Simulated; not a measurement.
# Y2Cl2Mo2O8, r2SCAN: a self-consistent calculation at fixed positions

Program: an electronic-structure code (development build), plane waves with its own PAW datasets. The cell matches entry 4304780 of the Crystallography Open Database, at 0.985 times its volume per atom.

## Input

Lengths are in Å, energies in eV and positions fractional. Keys for the starting density, mixing and convergence are left out.

```yaml
crystal:
  lattice:
    - [5.06982199, 3.58547292, 0.0]
    - [5.06982199, -3.58547292, 0.0]
    - [1.9973413, 0.0, -6.48036903]
  atoms:
    - { symbol: "Y", position: [0.22105, 0.22105, 0.88962] }
    - { symbol: "Y", position: [0.77895, 0.77895, 0.11038] }
    - { symbol: Cl, position: [0.00979, 0.00979, 0.23778] }
    - { symbol: Cl, position: [0.99021, 0.99021, 0.76222] }
    - { symbol: Mo, position: [0.36315, 0.36315, 0.2692] }
    - { symbol: Mo, position: [0.63685, 0.63685, 0.7308] }
    - { symbol: O, position: [0.2958, 0.2958, 0.5338] }
    - { symbol: O, position: [0.7042, 0.7042, 0.4662] }
    - { symbol: O, position: [0.4583, 0.4583, 0.797] }
    - { symbol: O, position: [0.5417, 0.5417, 0.203] }
    - { symbol: O, position: [0.50958, 0.88778, 0.8468] }
    - { symbol: O, position: [0.11222, 0.49042, 0.1532] }
    - { symbol: O, position: [0.49042, 0.11222, 0.1532] }
    - { symbol: O, position: [0.88778, 0.50958, 0.8468] }
kpoints:
  mp_grid: { grid: [3, 3, 3], shift: [0.0, 0.0, 0.5] }
magnetization:
  spin_polarized: false
scf:
  occupations: { method: fermi_dirac, width: 0.0327 }
  lower_state_search: "off"
hamiltonian:
  pseudopotentials: { kind: paw }
  xc: r2scan
basis:
  ecutwfc: 500
```

## Result

- Free energy: -24387.8492 eV per cell, -1741.9892 eV per atom (its zero depends on the PAW datasets)
- Energy extrapolated to zero smearing: -24387.8492 eV per cell
- Valence electrons: 112
- k-points at the start of the run: 10
- Spin: not polarised

Electrons near each atom are the smooth valence density's integral over a sphere (radii in Å: Y 1.40, Cl 1.28, Mo 1.40, O 0.95). The spheres may overlap, only waves up to 11 Å⁻¹ are summed, and the values aren't ionic charges.

| Atom | Electrons |
|---|---|
| Y 1 | 8.82 |
| Y 2 | 8.82 |
| Cl 3 | 6.28 |
| Cl 4 | 6.28 |
| Mo 5 | 14.60 |
| Mo 6 | 14.60 |
| O 7 | 5.82 |
| O 8 | 5.82 |
| O 9 | 5.82 |
| O 10 | 5.82 |
| O 11 | 5.82 |
| O 12 | 5.82 |
| O 13 | 5.82 |
| O 14 | 5.82 |

Long-wave Fourier components of the smooth valence density, as its integral over the cell times exp(-iG·r), in electrons:

| h k l | d, Å | Re | Im |
|---|---|---|---|
| 0 0 1 | 6.480 | 16.9 | 0.00 |
| 0 1 0 | 5.764 | -16.6 | 0.00 |
| 1 0 0 | 5.764 | -16.6 | 0.00 |
| 1 1 0 | 4.845 | -23.6 | 0.00 |
| 0 1 1 | 4.739 | -5.05 | 0.00 |
| 1 0 1 | 4.739 | -5.05 | 0.00 |
| 1 1 1 | 4.581 | 18.5 | 0.00 |
| 0 1 -1 | 3.975 | 10.2 | 0.00 |
| 1 0 -1 | 3.975 | 10.2 | 0.00 |
| 1 -1 0 | 3.586 | 44.1 | 0.00 |
| 1 1 -1 | 3.426 | -27.9 | 0.00 |
| 0 0 2 | 3.240 | -26.9 | 0.00 |
| 1 1 2 | 3.157 | -5.58 | 0.00 |
| 1 -1 1 | 3.137 | -6.85 | 0.00 |

This state isn't known to be the ground state.
